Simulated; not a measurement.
# TeO2Ta2V2Rh6, a composed functional: a self-consistent calculation at fixed positions

Program: an electronic-structure code (development build), plane waves with its own PAW datasets. The cell is a stack of two films. It was generated, and needn't be a real material.

## Input

Lengths are in Å, energies in eV and positions fractional. Keys for the starting density, mixing and convergence are left out.

```yaml
crystal:
  lattice:
    - [3.752336, 0.038923, 0.024636]
    - [-0.038923, -3.753187, 0.017722]
    - [0.092488, -0.066532, 14.320428]
  atoms:
    - { symbol: Te, position: [0.191966, 0.689178, 0.336059] }
    - { symbol: O, position: [0.68161, 0.761511, 0.140057] }
    - { symbol: O, position: [0.189281, 0.199654, 0.133024] }
    - { symbol: Ta, position: [0.196237, 0.67789, 0.063064] }
    - { symbol: Ta, position: [0.673017, 0.2096, 0.220173] }
    - { symbol: V, position: [0.054217, 0.150988, 0.624566] }
    - { symbol: V, position: [0.039857, 0.188823, 0.895986] }
    - { symbol: Rh, position: [0.565225, 0.161167, 0.477766] }
    - { symbol: Rh, position: [0.547054, 0.168064, 0.75277] }
    - { symbol: Rh, position: [0.058873, 0.626607, 0.481562] }
    - { symbol: Rh, position: [0.05389, 0.646822, 0.746647] }
    - { symbol: Rh, position: [0.529597, 0.639709, 0.615294] }
    - { symbol: Rh, position: [0.596863, 0.683478, 0.898815] }
kpoints:
  mp_grid: { grid: [5, 5, 2], shift: [0.0, 0.0, 0.0] }
magnetization:
  spin_polarized: false
scf:
  occupations: { method: cold, width: 0.0929 }
  lower_state_search: "off"
hamiltonian:
  pseudopotentials: { kind: paw }
  xc: { exchange: pbe, correlation: pbe }
basis:
  ecutwfc: 420
```

## Result

- Free energy: -72221.4131 eV per cell, -5555.4933 eV per atom (its zero depends on the PAW datasets)
- Energy extrapolated to zero smearing: -72221.4111 eV per cell
- Valence electrons: 182
- k-points at the start of the run: 26
- Spin: not polarised

Electrons near each atom are the smooth valence density's integral over a sphere (radii in Å: Te 1.40, O 0.95, Ta 1.40, V 1.40, Rh 1.40). The spheres may overlap, only waves up to 11 Å⁻¹ are summed, and the values aren't ionic charges.

| Atom | Electrons |
|---|---|
| Te 1 | 14.52 |
| O 2 | 5.74 |
| O 3 | 5.74 |
| Ta 4 | 11.05 |
| Ta 5 | 11.03 |
| V 6 | 12.40 |
| V 7 | 12.08 |
| Rh 8 | 16.25 |
| Rh 9 | 16.46 |
| Rh 10 | 16.85 |
| Rh 11 | 16.50 |
| Rh 12 | 16.50 |
| Rh 13 | 16.28 |

Long-wave Fourier components of the smooth valence density, as its integral over the cell times exp(-iG·r), in electrons:

| h k l | d, Å | Re | Im |
|---|---|---|---|
| 0 0 1 | 14.319 | -17.4 | 27.2 |
| 0 0 2 | 7.160 | -2.21 | -3.84 |
| 0 0 3 | 4.773 | -16.7 | -3.26 |
| 0 1 0 | 3.752 | -11.2 | 11.8 |
| 1 0 0 | 3.752 | -1.60 | -7.04 |
| 1 0 1 | 3.641 | -5.19 | 0.93 |
| 0 1 1 | 3.638 | 6.07 | -0.38 |
| 0 1 -1 | 3.621 | 1.23 | 3.59 |
| 1 0 -1 | 3.617 | 6.81 | 6.19 |
| 0 0 4 | 3.580 | -3.12 | 12.1 |
| 1 0 2 | 3.341 | 1.95 | -0.36 |
| 0 1 2 | 3.337 | -9.64 | 5.30 |
| 0 1 -2 | 3.311 | 0.71 | 10.1 |
| 1 0 -2 | 3.305 | 1.76 | -7.93 |

This state isn't known to be the ground state.
